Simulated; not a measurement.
# Si2SrPd2, PBE +U: a self-consistent calculation at fixed positions

Program: an electronic-structure code (development build), plane waves with its own PAW datasets. The cell is a known structure type with other elements put in, at an estimated volume. It was generated, and needn't be a real material.

## Input

Lengths are in Å, energies in eV and positions fractional. Keys for the starting density, mixing and convergence are left out.

```yaml
crystal:
  lattice:
    - [0.0, 4.176973, 0.0]
    - [4.176973, 0.0, 0.0]
    - [2.088487, 2.088487, -5.054528]
  atoms:
    - { symbol: Si, position: [0.384, 0.384, 0.232] }
    - { symbol: Si, position: [0.616, 0.616, 0.768] }
    - { symbol: Sr, position: [0.0, 0.0, 0.0] }
    - { symbol: Pd, position: [0.75, 0.25, 0.5] }
    - { symbol: Pd, position: [0.25, 0.75, 0.5] }
kpoints:
  mp_grid: { grid: [5, 5, 4], shift: [0.0, 0.0, 0.0] }
magnetization:
  spin_polarized: false
scf:
  occupations: { method: methfessel_paxton, width: 0.0566 }
  lower_state_search: "off"
hamiltonian:
  pseudopotentials: { kind: paw }
  xc: pbe
  hubbard:
    projectors: atomic
    sites: [{ species: Pd, l: d, u: 2.7, j: 0.82 }]
basis:
  ecutwfc: 420
```

## Result

- Free energy: -18764.4407 eV per cell, -3752.8881 eV per atom (its zero depends on the PAW datasets)
- Energy extrapolated to zero smearing: -18764.4410 eV per cell
- Valence electrons: 54
- k-points at the start of the run: 33
- Spin: not polarised

Electrons near each atom are the smooth valence density's integral over a sphere (radii in Å: Si 1.40, Sr 1.40, Pd 1.40). The spheres may overlap, only waves up to 11 Å⁻¹ are summed, and the values aren't ionic charges.

| Atom | Electrons |
|---|---|
| Si 1 | 3.60 |
| Si 2 | 3.60 |
| Sr 3 | 8.16 |
| Pd 4 | 17.51 |
| Pd 5 | 17.51 |

Eigenvalues of the Hubbard occupation matrices (for one spin):

- Pd 4 4d: 0.96 0.96 0.96 0.97 0.98
- Pd 5 4d: 0.96 0.96 0.96 0.97 0.98

Long-wave Fourier components of the smooth valence density, as its integral over the cell times exp(-iG·r), in electrons:

| h k l | d, Å | Re | Im |
|---|---|---|---|
| 0 0 1 | 5.054 | -22.7 | 0.00 |
| 0 1 0 | 3.860 | 3.23 | 0.00 |
| 0 1 1 | 3.860 | 3.24 | 0.00 |
| 1 0 0 | 3.860 | 3.23 | 0.00 |
| 1 0 1 | 3.860 | 3.24 | 0.00 |
| 1 1 1 | 2.954 | -16.5 | 0.00 |
| 1 -1 0 | 2.954 | -16.5 | 0.00 |
| 0 1 2 | 2.623 | 4.57 | 0.00 |
| 0 1 -1 | 2.623 | 4.56 | 0.00 |
| 1 0 2 | 2.623 | 4.57 | 0.00 |
| 1 0 -1 | 2.623 | 4.56 | 0.00 |
| 1 1 2 | 2.550 | 23.9 | 0.00 |
| 1 1 0 | 2.550 | 23.9 | 0.00 |
| 1 -1 1 | 2.550 | 24.0 | 0.00 |

This state isn't known to be the ground state.
